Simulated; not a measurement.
# Ce2Ni2Mg4, PBE: a self-consistent calculation at fixed positions

Program: an electronic-structure code (development build), plane waves with its own PAW datasets. The cell is a known structure type with other elements put in, at an estimated volume. It was generated, and needn't be a real material.

## Input

Lengths are in Å, energies in eV and positions fractional. Keys for the starting density, mixing and convergence are left out.

```yaml
crystal:
  lattice:
    - [4.2361889, 0.0, 0.0]
    - [2.11809445, -5.16318758, 0.0]
    - [0.0, 0.0, -8.37896698]
  atoms:
    - { symbol: Ce, position: [0.44029, 0.11942, 0.75], spin: 1.0 }
    - { symbol: Ce, position: [0.55971, 0.88058, 0.25], spin: -1.0 }
    - { symbol: Ni, position: [0.72661, 0.54678, 0.75], spin: 2.0 }
    - { symbol: Ni, position: [0.27339, 0.45322, 0.25], spin: -2.0 }
    - { symbol: Mg, position: [0.1543, 0.6914, 0.9448], spin: 0.0 }
    - { symbol: Mg, position: [0.8457, 0.3086, 0.4448], spin: 0.0 }
    - { symbol: Mg, position: [0.8457, 0.3086, 0.0552], spin: 0.0 }
    - { symbol: Mg, position: [0.1543, 0.6914, 0.5552], spin: 0.0 }
kpoints:
  mp_grid: { grid: [5, 4, 2], shift: [0.0, 0.5, 0.5] }
magnetization:
  spin_polarized: true
scf:
  occupations: { method: fermi_dirac }
hamiltonian:
  pseudopotentials: { kind: paw }
  xc: pbe
basis:
  ecutwfc: 420
```

## Result

- Free energy: -32527.3624 eV per cell, -4065.9203 eV per atom (its zero depends on the PAW datasets)
- Energy extrapolated to zero smearing: -32527.1050 eV per cell
- Valence electrons: 100
- k-points at the start of the run: 10
- Spin: collinear
- Total spin moment of the cell: about 0.0 μB

Electrons near each atom are the smooth valence density's integral over a sphere (radii in Å: Ce 1.40, Ni 1.38, Mg 1.40). The spheres may overlap, only waves up to 11 Å⁻¹ are summed, and the values aren't ionic charges. The spin moments are the program's own, from other spheres that don't overlap.

| Atom | Electrons | Spin moment, μB |
|---|---|---|
| Ce 1 | 9.29 | 0.75 |
| Ce 2 | 9.29 | -0.75 |
| Ni 3 | 17.47 | -0.05 |
| Ni 4 | 17.47 | 0.05 |
| Mg 5 | 8.96 | 0.00 |
| Mg 6 | 8.96 | 0.00 |
| Mg 7 | 8.96 | 0.00 |
| Mg 8 | 8.96 | 0.00 |

Long-wave Fourier components of the smooth valence density, as its integral over the cell times exp(-iG·r), in electrons:

| h k l | d, Å | Re | Im |
|---|---|---|---|
| 0 1 0 | 5.163 | -31.4 | 0.00 |
| 0 1 1 | 4.396 | -9.52 | 0.00 |
| 0 1 -1 | 4.396 | 9.52 | 0.00 |
| 0 0 2 | 4.189 | -20.1 | 0.00 |
| 1 0 0 | 3.919 | 1.33 | 0.00 |
| 1 1 0 | 3.919 | 1.33 | 0.00 |
| 1 0 1 | 3.550 | -16.2 | 0.00 |
| 1 0 -1 | 3.550 | 16.2 | 0.00 |
| 1 1 1 | 3.550 | 16.2 | 0.00 |
| 1 1 -1 | 3.550 | -16.2 | 0.00 |
| 0 1 2 | 3.253 | 11.4 | 0.00 |
| 0 1 -2 | 3.253 | 11.4 | 0.00 |
| 1 0 2 | 2.862 | 23.8 | 0.00 |
| 1 0 -2 | 2.862 | 23.8 | 0.00 |

This state isn't known to be the ground state. An open f shell has many self-consistent states, and a run often ends in a higher one.
